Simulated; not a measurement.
# K2TmAlF6, r2SCAN +U: a self-consistent calculation at fixed positions

Program: an electronic-structure code (development build), plane waves with its own PAW datasets. The cell is a known structure type with other elements put in, at an estimated volume. It was generated, and needn't be a real material.

## Input

Lengths are in Å, energies in eV and positions fractional. Keys for the starting density, mixing and convergence are left out.

```yaml
crystal:
  lattice:
    - [0.0, 3.969234, 3.969234]
    - [3.969234, 0.0, 3.969234]
    - [3.969234, 3.969234, 0.0]
  atoms:
    - { symbol: K, position: [0.25, 0.25, 0.25] }
    - { symbol: K, position: [0.75, 0.75, 0.75] }
    - { symbol: Tm, position: [0.5, 0.5, 0.5], spin: 2.0 }
    - { symbol: Al, position: [0.0, 0.0, 0.0] }
    - { symbol: F, position: [0.7689, 0.2311, 0.2311] }
    - { symbol: F, position: [0.2311, 0.7689, 0.2311] }
    - { symbol: F, position: [0.2311, 0.7689, 0.7689] }
    - { symbol: F, position: [0.7689, 0.2311, 0.7689] }
    - { symbol: F, position: [0.2311, 0.2311, 0.7689] }
    - { symbol: F, position: [0.7689, 0.7689, 0.2311] }
kpoints:
  mp_grid: { grid: [4, 4, 4], shift: [0.0, 0.0, 0.0] }
magnetization:
  spin_polarized: true
  magnetic_field: -198.11
scf:
  occupations: { method: fermi_dirac }
hamiltonian:
  pseudopotentials: { kind: paw }
  xc: r2scan
  hubbard:
    projectors: all-electron-ortho-atomic
    sites: [{ species: Tm, l: f, u: 4.05, j: 0.85 }]
basis:
  ecutwfc: 500
```

## Result

- Free energy: -21419.0661 eV per cell, -2141.9066 eV per atom (its zero depends on the PAW datasets)
- Energy extrapolated to zero smearing: -21419.0397 eV per cell
- Valence electrons: 86
- k-points at the start of the run: 36 (the crystal's symmetry wasn't imposed)
- Spin: collinear
- Total spin moment of the cell: about -1.0 μB

Electrons near each atom are the smooth valence density's integral over a sphere (radii in Å: K 1.40, Tm 1.40, Al 1.40, F 0.96). The spheres may overlap, only waves up to 11 Å⁻¹ are summed, and the values aren't ionic charges. The spin moments are the program's own, from other spheres that don't overlap.

| Atom | Electrons | Spin moment, μB |
|---|---|---|
| K 1 | 7.92 | 0.00 |
| K 2 | 7.92 | 0.00 |
| Tm 3 | 21.48 | -1.00 |
| Al 4 | 4.30 | 0.00 |
| F 5 | 6.84 | 0.00 |
| F 6 | 6.84 | 0.00 |
| F 7 | 6.84 | 0.00 |
| F 8 | 6.84 | 0.00 |
| F 9 | 6.84 | 0.00 |
| F 10 | 6.84 | 0.00 |

Eigenvalues of the Hubbard occupation matrices (spin up; spin down):

- Tm 3 4f: 0.01 0.99 0.99 0.99 1.00 1.00 1.00; 0.99 0.99 1.00 1.00 1.00 1.00 1.00

Long-wave Fourier components of the smooth valence density, as its integral over the cell times exp(-iG·r), in electrons:

| h k l | d, Å | Re | Im |
|---|---|---|---|
| 1 1 1 | 4.583 | -13.3 | 0.00 |
| 0 0 1 | 4.583 | -13.3 | 0.00 |
| 0 1 0 | 4.583 | -13.3 | 0.00 |
| 1 0 0 | 4.583 | -13.3 | 0.00 |
| 0 1 1 | 3.969 | 19.4 | 0.00 |
| 1 0 1 | 3.969 | 19.4 | 0.00 |
| 1 1 0 | 3.969 | 19.4 | 0.00 |
| 0 1 -1 | 2.807 | 15.1 | 0.00 |
| 1 0 -1 | 2.807 | 15.1 | 0.00 |
| 1 1 2 | 2.807 | 15.1 | 0.00 |
| 1 2 1 | 2.807 | 15.1 | 0.00 |
| 1 -1 0 | 2.807 | 15.1 | 0.00 |
| 2 1 1 | 2.807 | 15.1 | 0.00 |
| 0 1 2 | 2.393 | -14.8 | 0.00 |

This state isn't known to be the ground state. An open f shell has many self-consistent states, and a run often ends in a higher one.
